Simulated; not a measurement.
# Ca4As2, a composed functional: a self-consistent calculation at fixed positions

Program: an electronic-structure code (development build), plane waves with its own PAW datasets. The cell matches entry 9008351 of the Crystallography Open Database, at 1.038 times its volume per atom.

## Input

Lengths are in Å, energies in eV and positions fractional. Keys for the starting density, mixing and convergence are left out.

```yaml
crystal:
  lattice:
    - [-2.34363969, 2.34363969, 7.87624916]
    - [2.34363969, -2.34363969, 7.87624916]
    - [2.34363969, 2.34363969, -7.87624916]
  atoms:
    - { symbol: Ca, position: [0.5, 0.0, 0.5] }
    - { symbol: Ca, position: [0.0, 0.5, 0.5] }
    - { symbol: Ca, position: [0.328, 0.328, 0.0] }
    - { symbol: Ca, position: [0.672, 0.672, 0.0] }
    - { symbol: As, position: [0.135, 0.135, 0.0] }
    - { symbol: As, position: [0.865, 0.865, 0.0] }
kpoints:
  mp_grid: { grid: [4, 4, 5], shift: [0.0, 0.0, 0.0] }
magnetization:
  spin_polarized: false
scf:
  occupations: { method: fermi_dirac }
  lower_state_search: "off"
hamiltonian:
  pseudopotentials: { kind: paw }
  xc: { exchange: { slater: 0.57, rpbe: 0.43 }, correlation: pbesol }
basis:
  ecutwfc: 420
```

## Result

- Free energy: -16738.1278 eV per cell, -2789.6880 eV per atom (its zero depends on the PAW datasets)
- Energy extrapolated to zero smearing: -16738.1071 eV per cell
- Valence electrons: 70
- k-points at the start of the run: 27
- Spin: not polarised

Electrons near each atom are the smooth valence density's integral over a sphere (radii in Å: Ca 1.40, As 1.40). The spheres may overlap, only waves up to 11 Å⁻¹ are summed, and the values aren't ionic charges.

| Atom | Electrons |
|---|---|
| Ca 1 | 8.49 |
| Ca 2 | 8.49 |
| Ca 3 | 8.35 |
| Ca 4 | 8.35 |
| As 5 | 13.99 |
| As 6 | 13.99 |

Long-wave Fourier components of the smooth valence density, as its integral over the cell times exp(-iG·r), in electrons:

| h k l | d, Å | Re | Im |
|---|---|---|---|
| 1 1 -1 | 7.876 | 4.47 | 0.00 |
| 0 1 0 | 4.493 | 9.51 | 0.00 |
| 0 1 -1 | 4.493 | 9.51 | 0.00 |
| 1 0 0 | 4.493 | 9.51 | 0.00 |
| 1 0 -1 | 4.493 | 9.51 | 0.00 |
| 2 2 -2 | 3.938 | -14.3 | 0.00 |
| 1 2 -2 | 3.497 | -6.07 | 0.00 |
| 1 2 -1 | 3.497 | -6.07 | 0.00 |
| 2 1 -2 | 3.497 | -6.07 | 0.00 |
| 2 1 -1 | 3.497 | -6.07 | 0.00 |
| 0 0 1 | 3.314 | 21.6 | 0.00 |
| 1 -1 0 | 3.314 | 21.6 | 0.00 |
| 0 2 -1 | 3.055 | -20.1 | 0.00 |
| 1 1 0 | 3.055 | -20.1 | 0.00 |

This state isn't known to be the ground state.
